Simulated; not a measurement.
# LuHg, a composed functional: a self-consistent calculation at fixed positions

Program: an electronic-structure code (development build), plane waves with its own PAW datasets. The cell is a crystal's, with a point defect. It was generated, and needn't be a real material.

## Input

Lengths are in Å, energies in eV and positions fractional. Keys for the starting density, mixing and convergence are left out.

```yaml
crystal:
  lattice:
    - [3.524899, -0.078556, -0.091945]
    - [-0.078556, 3.532778, -0.079664]
    - [-0.091945, -0.079664, 3.664424]
  atoms:
    - { symbol: Lu, position: [0.998822, 0.059222, 0.070179] }
    - { symbol: Hg, position: [0.516113, 0.493829, 0.516466] }
kpoints:
  mp_grid: { grid: [5, 5, 5], shift: [0.5, 0.0, 0.5] }
magnetization:
  spin_polarized: false
scf:
  occupations: { method: fermi_dirac }
  lower_state_search: "off"
hamiltonian:
  pseudopotentials: { kind: paw }
  xc:
    exchange: { pbe: { weight: 1.0, kappa: 1.024, mu: 0.2568 } }
    correlation: pbe
basis:
  ecutwfc: 420
```

## Result

- Free energy: -28671.6047 eV per cell, -14335.8024 eV per atom (its zero depends on the PAW datasets)
- Energy extrapolated to zero smearing: -28671.5820 eV per cell
- Valence electrons: 45
- k-points at the start of the run: 63
- Spin: not polarised

Electrons near each atom are the smooth valence density's integral over a sphere (radii in Å: Lu 1.40, Hg 1.40). The spheres may overlap, only waves up to 11 Å⁻¹ are summed, and the values aren't ionic charges.

| Atom | Electrons |
|---|---|
| Lu 1 | 22.89 |
| Hg 2 | 18.80 |

Long-wave Fourier components of the smooth valence density, as its integral over the cell times exp(-iG·r), in electrons:

| h k l | d, Å | Re | Im |
|---|---|---|---|
| 0 0 1 | 3.658 | 2.82 | -6.64 |
| 0 1 0 | 3.527 | 3.27 | -7.37 |
| 1 0 0 | 3.519 | 4.63 | 1.56 |
| 1 0 -1 | 2.605 | 25.0 | 6.81 |
| 0 1 -1 | 2.600 | 26.4 | 2.62 |
| 1 -1 0 | 2.551 | 24.9 | 4.22 |
| 0 1 1 | 2.483 | 20.7 | -11.6 |
| 1 0 1 | 2.472 | 23.7 | -8.41 |
| 1 1 0 | 2.436 | 24.0 | -5.93 |
| 1 -1 -1 | 2.097 | 0.80 | 9.99 |
| 1 1 -1 | 2.094 | 4.96 | 0.66 |
| 1 -1 1 | 2.087 | 5.21 | 1.16 |
| 1 1 1 | 1.966 | 1.26 | -7.72 |
| 0 0 2 | 1.829 | 13.7 | -10.1 |

This state isn't known to be the ground state.
